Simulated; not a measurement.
# Se4KIn2, PBE: a self-consistent calculation at fixed positions

Program: an electronic-structure code (development build), plane waves with its own PAW datasets. The cell is a known structure type with other elements put in, at an estimated volume. It was generated, and needn't be a real material.

## Input

Lengths are in Å, energies in eV and positions fractional. Keys for the starting density, mixing and convergence are left out.

```yaml
crystal:
  lattice:
    - [0.0, 5.956194, 0.0]
    - [5.956194, 0.0, 0.0]
    - [2.978097, 2.978097, -6.096729]
  atoms:
    - { symbol: Se, position: [0.367, 0.407, 0.726] }
    - { symbol: Se, position: [0.593, 0.093, 0.274] }
    - { symbol: Se, position: [0.907, 0.867, 0.726] }
    - { symbol: Se, position: [0.133, 0.633, 0.274] }
    - { symbol: K, position: [0.0, 0.0, 0.0] }
    - { symbol: In, position: [0.75, 0.25, 0.5] }
    - { symbol: In, position: [0.5, 0.5, 0.0] }
kpoints:
  mp_grid: { grid: [4, 4, 3], shift: [0.0, 0.0, 0.0] }
magnetization:
  spin_polarized: false
scf:
  occupations: { method: gaussian, width: 0.0374 }
  lower_state_search: "off"
hamiltonian:
  pseudopotentials: { kind: paw }
  xc: pbe
basis:
  ecutwfc: 420
```

## Result

- Free energy: -34611.7121 eV per cell, -4944.5303 eV per atom (its zero depends on the PAW datasets)
- Energy extrapolated to zero smearing: -34611.7056 eV per cell
- Valence electrons: 99
- k-points at the start of the run: 26
- Spin: not polarised

Electrons near each atom are the smooth valence density's integral over a sphere (radii in Å: Se 1.40, K 1.40, In 1.40). The spheres may overlap, only waves up to 11 Å⁻¹ are summed, and the values aren't ionic charges.

| Atom | Electrons |
|---|---|
| Se 1 | 14.95 |
| Se 2 | 14.95 |
| Se 3 | 14.95 |
| Se 4 | 14.95 |
| K 5 | 8.13 |
| In 6 | 11.43 |
| In 7 | 11.38 |

Long-wave Fourier components of the smooth valence density, as its integral over the cell times exp(-iG·r), in electrons:

| h k l | d, Å | Re | Im |
|---|---|---|---|
| 0 0 1 | 6.097 | -1.20 | 0.00 |
| 0 1 0 | 5.352 | -3.34 | -5.19 |
| 0 1 1 | 5.352 | -3.34 | 5.19 |
| 1 0 0 | 5.352 | -3.34 | 5.19 |
| 1 0 1 | 5.352 | -3.34 | -5.18 |
| 1 1 1 | 4.212 | 5.67 | 0.00 |
| 1 -1 0 | 4.212 | 5.67 | 0.00 |
| 1 1 0 | 3.465 | 22.6 | 46.3 |
| 1 1 2 | 3.465 | 22.6 | -46.3 |
| 1 -1 1 | 3.465 | 22.6 | 46.3 |
| 1 -1 -1 | 3.465 | 22.6 | -46.3 |
| 0 1 2 | 3.357 | -2.56 | -11.2 |
| 0 1 -1 | 3.357 | -2.56 | 11.2 |
| 1 0 2 | 3.357 | -2.56 | 11.2 |

This state isn't known to be the ground state.
